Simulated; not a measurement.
# In6U2, r2SCAN +U: a self-consistent calculation at fixed positions

Program: an electronic-structure code (development build), plane waves with its own PAW datasets. The cell matches entry 1540234 of the Crystallography Open Database, at 1.011 times its volume per atom.

## Input

Lengths are in Å, energies in eV and positions fractional. Keys for the starting density, mixing and convergence are left out.

```yaml
crystal:
  lattice:
    - [9.23654701, 0.0, 0.0]
    - [0.0, 4.61827351, 0.0]
    - [0.0, 0.0, 4.61827351]
  atoms:
    - { symbol: In, position: [0.0, 0.5, 0.5] }
    - { symbol: In, position: [0.5, 0.5, 0.5] }
    - { symbol: In, position: [0.25, 0.0, 0.5] }
    - { symbol: In, position: [0.75, 0.0, 0.5] }
    - { symbol: In, position: [0.25, 0.5, 0.0] }
    - { symbol: In, position: [0.75, 0.5, 0.0] }
    - { symbol: U, position: [0.0, 0.0, 0.0] }
    - { symbol: U, position: [0.5, 0.0, 0.0] }
kpoints:
  mp_grid: { grid: [2, 4, 4], shift: [0.0, 0.5, 0.5] }
magnetization:
  spin_polarized: true
scf:
  occupations: { method: fermi_dirac }
hamiltonian:
  pseudopotentials: { kind: paw }
  xc: r2scan
  hubbard:
    projectors: all-electron-ortho-atomic
    sites: [{ species: U, l: f, u_eff: 5.57 }]
basis:
  ecutwfc: 500
```

## Result

- Free energy: -61869.6928 eV per cell, -7733.7116 eV per atom (its zero depends on the PAW datasets)
- Energy extrapolated to zero smearing: -61869.6609 eV per cell
- Valence electrons: 106
- k-points at the start of the run: 16 (the crystal's symmetry wasn't imposed)
- Spin: collinear
- Total spin moment of the cell: about 5.8 μB

Electrons near each atom are the smooth valence density's integral over a sphere (radii in Å: In 1.40, U 1.40). The spheres may overlap, only waves up to 11 Å⁻¹ are summed, and the values aren't ionic charges. The spin moments are the program's own, from other spheres that don't overlap.

| Atom | Electrons | Spin moment, μB |
|---|---|---|
| In 1 | 11.52 | -0.03 |
| In 2 | 11.52 | -0.03 |
| In 3 | 11.52 | -0.02 |
| In 4 | 11.52 | -0.02 |
| In 5 | 11.52 | -0.02 |
| In 6 | 11.52 | -0.02 |
| U 7 | 10.97 | 2.81 |
| U 8 | 10.97 | 2.81 |

Long-wave Fourier components of the smooth valence density, as the integral over the cell of the density times exp(-iG·r), in electrons:

| h k l | d, Å | Re | Im |
|---|---|---|---|
| 0 0 1 | 4.618 | -1.74 | 0.00 |
| 0 1 0 | 4.618 | -1.74 | 0.00 |
| 2 0 0 | 4.618 | -1.71 | 0.00 |
| 0 1 1 | 3.266 | -3.79 | 0.00 |
| 0 1 -1 | 3.266 | -3.79 | 0.00 |
| 2 0 1 | 3.266 | -3.79 | 0.00 |
| 2 0 -1 | 3.266 | -3.79 | 0.00 |
| 2 1 0 | 3.266 | -3.79 | 0.00 |
| 2 -1 0 | 3.266 | -3.79 | 0.00 |
| 2 1 1 | 2.666 | 49.4 | 0.00 |
| 2 1 -1 | 2.666 | 49.4 | 0.00 |
| 2 -1 1 | 2.666 | 49.4 | 0.00 |
| 2 -1 -1 | 2.666 | 49.4 | 0.00 |
| 0 0 2 | 2.309 | 40.9 | 0.00 |

This state isn't known to be the ground state. An open f shell has many self-consistent states, and a run often ends in a higher one.
